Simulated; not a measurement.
# Ni2MnSn, PBE: a self-consistent calculation at fixed positions

Program: an electronic-structure code (development build), plane waves with its own PAW datasets. The cell is a known structure type with other elements put in, then strained and with its atoms displaced. It was generated, and needn't be a real material.

## Input

Lengths are in Å, energies in eV and positions fractional. Keys for the starting density, mixing and convergence are left out.

```yaml
crystal:
  lattice:
    - [0.007815, 3.019835, 3.032132]
    - [2.978015, 0.023425, 3.016522]
    - [3.004473, 3.030683, -0.003033]
  atoms:
    - { symbol: Ni, position: [0.20866, 0.252347, 0.277508] }
    - { symbol: Ni, position: [0.758866, 0.740479, 0.7454] }
    - { symbol: Mn, position: [0.008775, 0.021752, 0.990572] }
    - { symbol: Sn, position: [0.491979, 0.492746, 0.502257] }
kpoints:
  mp_grid: { grid: [5, 5, 5], shift: [0.0, 0.0, 0.0] }
magnetization:
  spin_polarized: false
scf:
  occupations: { method: fermi_dirac }
  lower_state_search: "off"
hamiltonian:
  pseudopotentials: { kind: paw }
  xc: pbe
basis:
  ecutwfc: 420
```

## Result

- Free energy: -21601.7526 eV per cell, -5400.4382 eV per atom (its zero depends on the PAW datasets)
- Energy extrapolated to zero smearing: -21601.6037 eV per cell
- Valence electrons: 65
- k-points at the start of the run: 63
- Spin: not polarised

Electrons near each atom are the smooth valence density's integral over a sphere (radii in Å: Ni 1.38, Mn 1.40, Sn 1.40). The spheres may overlap, only waves up to 11 Å⁻¹ are summed, and the values aren't ionic charges.

| Atom | Electrons |
|---|---|
| Ni 1 | 17.85 |
| Ni 2 | 17.84 |
| Mn 3 | 14.55 |
| Sn 4 | 12.60 |

Long-wave Fourier components of the smooth valence density, as its integral over the cell times exp(-iG·r), in electrons:

| h k l | d, Å | Re | Im |
|---|---|---|---|
| 0 0 1 | 3.490 | -0.80 | 1.02 |
| 1 1 1 | 3.485 | 1.52 | -2.29 |
| 1 0 0 | 3.473 | 6.71 | -0.62 |
| 0 1 0 | 3.449 | 0.99 | -1.98 |
| 1 1 0 | 3.026 | -8.54 | -4.63 |
| 1 0 1 | 3.013 | -8.67 | -0.48 |
| 0 1 1 | 2.987 | -8.47 | 0.79 |
| 2 1 1 | 2.140 | 34.9 | 2.61 |
| 1 1 2 | 2.134 | 35.6 | -0.63 |
| 1 0 -1 | 2.132 | 34.5 | 3.15 |
| 0 1 -1 | 2.131 | 35.3 | 0.87 |
| 1 2 1 | 2.119 | 35.0 | 0.26 |
| 1 -1 0 | 2.109 | 34.8 | 2.37 |
| 2 1 0 | 1.825 | -3.15 | -3.54 |

This state isn't known to be the ground state.
